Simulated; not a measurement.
# Cs2F12Bi2, PBE: a self-consistent calculation at fixed positions

Program: an electronic-structure code (development build), plane waves with its own PAW datasets. The cell is strained, with displaced atoms. It was generated, and needn't be a real material.

## Input

Lengths are in Å, energies in eV and positions fractional. Keys for the starting density, mixing and convergence are left out.

```yaml
crystal:
  lattice:
    - [4.011719, 6.871012, 0.027902]
    - [-4.010315, 2.300728, 2.753388]
    - [4.016934, -2.270945, 5.491563]
  atoms:
    - { symbol: Cs, position: [0.004214, 0.494398, 0.500932] }
    - { symbol: Cs, position: [0.50028, 0.507254, 0.000327] }
    - { symbol: F, position: [0.305878, 0.793877, 0.413779] }
    - { symbol: F, position: [0.808778, 0.790426, 0.917418] }
    - { symbol: F, position: [0.163211, 0.725652, 0.954612] }
    - { symbol: F, position: [0.648877, 0.716071, 0.462263] }
    - { symbol: F, position: [0.047221, 0.08912, 0.752319] }
    - { symbol: F, position: [0.530809, 0.100013, 0.263461] }
    - { symbol: F, position: [0.191429, 0.202018, 0.089202] }
    - { symbol: F, position: [0.682809, 0.214515, 0.602623] }
    - { symbol: F, position: [0.339188, 0.284681, 0.541831] }
    - { symbol: F, position: [0.85198, 0.277299, 0.050068] }
    - { symbol: F, position: [0.469275, 0.877236, 0.746211] }
    - { symbol: F, position: [0.954954, 0.892045, 0.250204] }
    - { symbol: Bi, position: [0.008172, 0.010328, 0.007448] }
    - { symbol: Bi, position: [0.516407, 0.011337, 0.507796] }
kpoints:
  mp_grid: { grid: [3, 4, 3], shift: [0.0, 0.5, 0.5] }
magnetization:
  spin_polarized: false
scf:
  occupations: { method: fermi_dirac }
  lower_state_search: "off"
hamiltonian:
  pseudopotentials: { kind: paw }
  xc: pbe
basis:
  ecutwfc: 420
```

## Result

- Free energy: -45834.6288 eV per cell, -2864.6643 eV per atom (its zero depends on the PAW datasets)
- Energy extrapolated to zero smearing: -45834.6288 eV per cell
- Valence electrons: 132
- k-points at the start of the run: 18
- Spin: not polarised

Electrons near each atom are the smooth valence density's integral over a sphere (radii in Å: Cs 1.40, F 0.96, Bi 1.40). The spheres may overlap, only waves up to 11 Å⁻¹ are summed, and the values aren't ionic charges.

| Atom | Electrons |
|---|---|
| Cs 1 | 6.69 |
| Cs 2 | 6.69 |
| F 3 | 6.67 |
| F 4 | 6.69 |
| F 5 | 6.72 |
| F 6 | 6.76 |
| F 7 | 6.72 |
| F 8 | 6.76 |
| F 9 | 6.80 |
| F 10 | 6.84 |
| F 11 | 6.69 |
| F 12 | 6.76 |
| F 13 | 6.71 |
| F 14 | 6.71 |
| Bi 15 | 13.87 |
| Bi 16 | 13.96 |

Long-wave Fourier components of the smooth valence density, as the integral over the cell of the density times exp(-iG·r), in electrons:

| h k l | d, Å | Re | Im |
|---|---|---|---|
| 1 0 0 | 7.956 | -0.55 | -0.53 |
| 0 0 1 | 7.079 | -0.45 | 0.41 |
| 1 0 1 | 5.318 | 32.7 | -2.92 |
| 0 1 0 | 5.311 | 33.2 | 0.06 |
| 1 0 -1 | 5.260 | 34.6 | 0.79 |
| 0 1 -1 | 4.620 | 1.42 | 0.97 |
| 1 -1 0 | 4.423 | 1.28 | 0.83 |
| 1 1 0 | 4.411 | 0.53 | -0.85 |
| 1 -1 1 | 4.012 | 22.6 | -0.53 |
| 1 1 -1 | 3.979 | 22.5 | -3.81 |
| 2 0 0 | 3.978 | 23.2 | -3.76 |
| 0 1 1 | 3.954 | -0.20 | 0.20 |
| 1 1 1 | 3.546 | 32.6 | -2.58 |
| 0 0 2 | 3.539 | 32.3 | -2.06 |

This state isn't known to be the ground state.
